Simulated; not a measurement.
# Cu2Ag2Se2, a composed functional: a self-consistent calculation at fixed positions

Program: an electronic-structure code (development build), plane waves with its own PAW datasets. The cell is strained, with displaced atoms. It was generated, and needn't be a real material.

## Input

Lengths are in Å, energies in eV and positions fractional. Keys for the starting density, mixing and convergence are left out.

```yaml
crystal:
  lattice:
    - [4.152773, -0.004494, -0.000604]
    - [-0.004456, 4.11626, -0.00449]
    - [-0.000929, -0.006961, 6.384017]
  atoms:
    - { symbol: Cu, position: [0.254364, 0.743998, 0.095445], spin: 1.0 }
    - { symbol: Cu, position: [0.744302, 0.268994, 0.887212], spin: -1.0 }
    - { symbol: Ag, position: [0.237881, 0.251438, 0.457619] }
    - { symbol: Ag, position: [0.766505, 0.753935, 0.548081] }
    - { symbol: Se, position: [0.254984, 0.227979, 0.888071] }
    - { symbol: Se, position: [0.759918, 0.762182, 0.119686] }
kpoints:
  mp_grid: { grid: [3, 3, 2], shift: [0, 0, 0] }
magnetization:
  spin_polarized: true
scf:
  occupations: { method: cold, width: 0.0845 }
hamiltonian:
  pseudopotentials: { kind: paw }
  xc:
    exchange: hjs_pbesol
    correlation: pbesol
    exx: { coeff: 0.219, omega: 0.294 }
basis:
  ecutwfc: 420
```

## Result

The hybrid ran on the mesh above. Its free energy and density were then corrected to a 4×5×3 mesh, by adding the change that a PBEsol run showed between the two meshes.

- Free energy: -39146.7144 eV per cell, -6524.4524 eV per atom (its zero depends on the PAW datasets)
- Valence electrons: 108
- k-points at the start of the run: 10
- Spin: collinear
- Total spin moment of the cell: about 0.2 μB

Electrons near each atom are the smooth valence density's integral over a sphere (radii in Å: Cu 1.40, Ag 1.40, Se 1.40). The spheres may overlap, only waves up to 11 Å⁻¹ are summed, and the values aren't ionic charges. The spin moments are the program's own, from other spheres that don't overlap.

| Atom | Electrons | Spin moment, μB |
|---|---|---|
| Cu 1 | 19.39 | 0.11 |
| Cu 2 | 19.35 | 0.10 |
| Ag 3 | 17.91 | 0.03 |
| Ag 4 | 17.91 | 0.03 |
| Se 5 | 15.66 | 0.08 |
| Se 6 | 15.62 | 0.09 |

Long-wave Fourier components of the smooth valence density, as the integral over the cell of the density times exp(-iG·r), in electrons:

| h k l | d, Å | Re | Im |
|---|---|---|---|
| 0 0 1 | 6.384 | 16.8 | 1.59 |
| 1 0 0 | 4.153 | 2.09 | -0.05 |
| 0 1 0 | 4.116 | 0.42 | 0.18 |
| 1 0 -1 | 3.482 | 7.81 | -0.53 |
| 1 0 1 | 3.481 | -13.6 | -1.98 |
| 0 1 -1 | 3.463 | -26.8 | 1.21 |
| 0 1 1 | 3.456 | 26.4 | 0.63 |
| 0 0 2 | 3.192 | 32.5 | -0.10 |
| 1 -1 0 | 2.927 | 17.3 | -2.89 |
| 1 1 0 | 2.920 | -17.0 | 0.04 |
| 1 -1 1 | 2.662 | -25.2 | -3.31 |
| 1 -1 -1 | 2.659 | -32.4 | -1.00 |
| 1 1 -1 | 2.657 | 27.0 | -2.33 |
| 1 1 1 | 2.654 | 30.7 | -0.10 |

This state isn't known to be the ground state. The atoms' spin moments are those before the correction to the finer mesh.
